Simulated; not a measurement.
# ReCaBa2O6, PBE +U: a self-consistent calculation at fixed positions

Program: an electronic-structure code (development build), plane waves with its own PAW datasets. The cell is a known structure type with other elements put in, at an estimated volume. It was generated, and needn't be a real material.

## Input

Lengths are in Å, energies in eV and positions fractional. Keys for the starting density, mixing and convergence are left out.

```yaml
crystal:
  lattice:
    - [0.0, 4.19008113, 4.19008113]
    - [4.19008113, 0.0, 4.19008113]
    - [4.19008113, 4.19008113, 0.0]
  atoms:
    - { symbol: Re, position: [0.0, 0.0, 0.0], spin: 1.0 }
    - { symbol: Ca, position: [0.5, 0.5, 0.5] }
    - { symbol: Ba, position: [0.25, 0.25, 0.25] }
    - { symbol: Ba, position: [0.75, 0.75, 0.75] }
    - { symbol: O, position: [0.772071104, 0.227928896, 0.227928896] }
    - { symbol: O, position: [0.227928896, 0.772071104, 0.772071104] }
    - { symbol: O, position: [0.227928896, 0.772071104, 0.227928896] }
    - { symbol: O, position: [0.772071104, 0.227928896, 0.772071104] }
    - { symbol: O, position: [0.227928896, 0.227928896, 0.772071104] }
    - { symbol: O, position: [0.772071104, 0.772071104, 0.227928896] }
kpoints:
  mp_grid: { grid: [4, 4, 4], shift: [0.0, 0.0, 0.0] }
magnetization:
  spin_polarized: true
scf:
  occupations: { method: fermi_dirac }
hamiltonian:
  pseudopotentials: { kind: paw }
  xc: pbe
  hubbard:
    projectors: all-electron-ortho-atomic
    sites: [{ species: Re, l: d, u_eff: 3.56 }]
basis:
  ecutwfc: 420
```

## Result

- Free energy: -27994.9579 eV per cell, -2799.4958 eV per atom (its zero depends on the PAW datasets)
- Energy extrapolated to zero smearing: -27994.9453 eV per cell
- Valence electrons: 81
- k-points at the start of the run: 36 (the crystal's symmetry wasn't imposed)
- Spin: collinear
- Total spin moment of the cell: about 1.0 μB

Electrons near each atom are the smooth valence density's integral over a sphere (radii in Å: Re 1.40, Ca 1.40, Ba 1.40, O 0.95). The spheres may overlap, only waves up to 11 Å⁻¹ are summed, and the values aren't ionic charges. The spin moments are the program's own, from other spheres that don't overlap.

| Atom | Electrons | Spin moment, μB |
|---|---|---|
| Re 1 | 14.77 | 0.46 |
| Ca 2 | 8.80 | 0.01 |
| Ba 3 | 7.36 | 0.01 |
| Ba 4 | 7.36 | 0.01 |
| O 5 | 5.73 | 0.01 |
| O 6 | 5.73 | 0.01 |
| O 7 | 5.73 | 0.01 |
| O 8 | 5.73 | 0.01 |
| O 9 | 5.73 | 0.01 |
| O 10 | 5.73 | 0.01 |

Eigenvalues of the Hubbard occupation matrices (spin up; spin down):

- Re 1 5d: 0.44 0.44 0.47 0.47 0.93; 0.34 0.39 0.39 0.42 0.42

Long-wave Fourier components of the smooth valence density, as the integral over the cell of the density times exp(-iG·r), in electrons:

| h k l | d, Å | Re | Im |
|---|---|---|---|
| 0 0 1 | 4.838 | 8.19 | 0.00 |
| 0 1 0 | 4.838 | 8.18 | 0.00 |
| 1 0 0 | 4.838 | 8.19 | 0.00 |
| 1 1 1 | 4.838 | 8.19 | 0.00 |
| 0 1 1 | 4.190 | 17.6 | 0.00 |
| 1 0 1 | 4.190 | 17.6 | 0.00 |
| 1 1 0 | 4.190 | 17.6 | 0.00 |
| 0 1 -1 | 2.963 | 11.8 | 0.00 |
| 1 0 -1 | 2.963 | 11.9 | 0.00 |
| 1 1 2 | 2.963 | 11.9 | 0.00 |
| 1 2 1 | 2.963 | 11.8 | 0.00 |
| 1 -1 0 | 2.963 | 11.8 | 0.00 |
| 2 1 1 | 2.963 | 11.9 | 0.00 |
| 1 2 2 | 2.527 | 0.67 | 0.00 |

This state isn't known to be the ground state.
